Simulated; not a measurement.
# Cu2BaP2, a composed functional: a self-consistent calculation at fixed positions

Program: an electronic-structure code (development build), plane waves with its own PAW datasets. The cell is a known structure type with other elements put in, at an estimated volume. It was generated, and needn't be a real material.

## Input

Lengths are in Å, energies in eV and positions fractional. Keys for the starting density, mixing and convergence are left out.

```yaml
crystal:
  lattice:
    - [0.0, 3.82940024, 0.0]
    - [3.82940024, 0.0, 0.0]
    - [1.91470061, 1.91470061, -6.20382762]
  atoms:
    - { symbol: Cu, position: [0.75, 0.25, 0.5], spin: 0.7 }
    - { symbol: Cu, position: [0.25, 0.75, 0.5], spin: 0.7 }
    - { symbol: Ba, position: [0.0, 0.0, 0.0], spin: 0.0 }
    - { symbol: P, position: [0.3456, 0.3456, 0.3088], spin: 0.0 }
    - { symbol: P, position: [0.6544, 0.6544, 0.6912], spin: 0.0 }
  symmetry: { detect: false, time_reversal: true }
kpoints:
  mp_grid: { grid: [3, 3, 2], shift: [0, 0, 0] }
magnetization:
  spin_polarized: true
scf:
  occupations: { method: fermi_dirac }
hamiltonian:
  pseudopotentials: { kind: paw }
  xc: { exchange: pbesol, correlation: pbesol, exx: { coeff: 0.176 } }
basis:
  ecutwfc: 420
```

## Result

The hybrid ran on the mesh above. Its free energy and density were then corrected to a 5×5×3 mesh, by adding the change that a PBEsol run showed between the two meshes.

- Free energy: -20563.3550 eV per cell, -4112.6710 eV per atom (its zero depends on the PAW datasets)
- Valence electrons: 58
- k-points at the start of the run: 10
- Spin: collinear
- Total spin moment of the cell: about 0.1 μB

Electrons near each atom are the smooth valence density's integral over a sphere (radii in Å: Cu 1.40, Ba 1.40, P 1.39). The spheres may overlap, only waves up to 11 Å⁻¹ are summed, and the values aren't ionic charges. The spin moments are the program's own, from other spheres that don't overlap.

| Atom | Electrons | Spin moment, μB |
|---|---|---|
| Cu 1 | 19.21 | 0.01 |
| Cu 2 | 19.21 | 0.01 |
| Ba 3 | 7.42 | 0.00 |
| P 4 | 4.80 | 0.02 |
| P 5 | 4.80 | 0.02 |

Long-wave Fourier components of the smooth valence density, as its integral over the cell times exp(-iG·r), in electrons:

| h k l | d, Å | Re | Im |
|---|---|---|---|
| 0 0 1 | 6.204 | -30.8 | 0.00 |
| 0 1 1 | 3.659 | 1.73 | 0.00 |
| 1 0 1 | 3.659 | 1.72 | 0.00 |
| 0 1 0 | 3.659 | 1.72 | 0.00 |
| 1 0 0 | 3.659 | 1.72 | 0.00 |
| 0 0 2 | 3.102 | 30.2 | 0.00 |
| 0 1 2 | 2.810 | 5.87 | 0.00 |
| 1 0 2 | 2.810 | 5.86 | 0.00 |
| 0 1 -1 | 2.810 | 5.86 | 0.00 |
| 1 0 -1 | 2.810 | 5.87 | 0.00 |
| 1 -1 0 | 2.708 | -22.2 | 0.00 |
| 1 1 1 | 2.708 | -22.2 | 0.00 |
| 1 1 2 | 2.482 | 27.9 | 0.00 |
| 1 -1 1 | 2.482 | 27.9 | 0.00 |

This state isn't known to be the ground state.
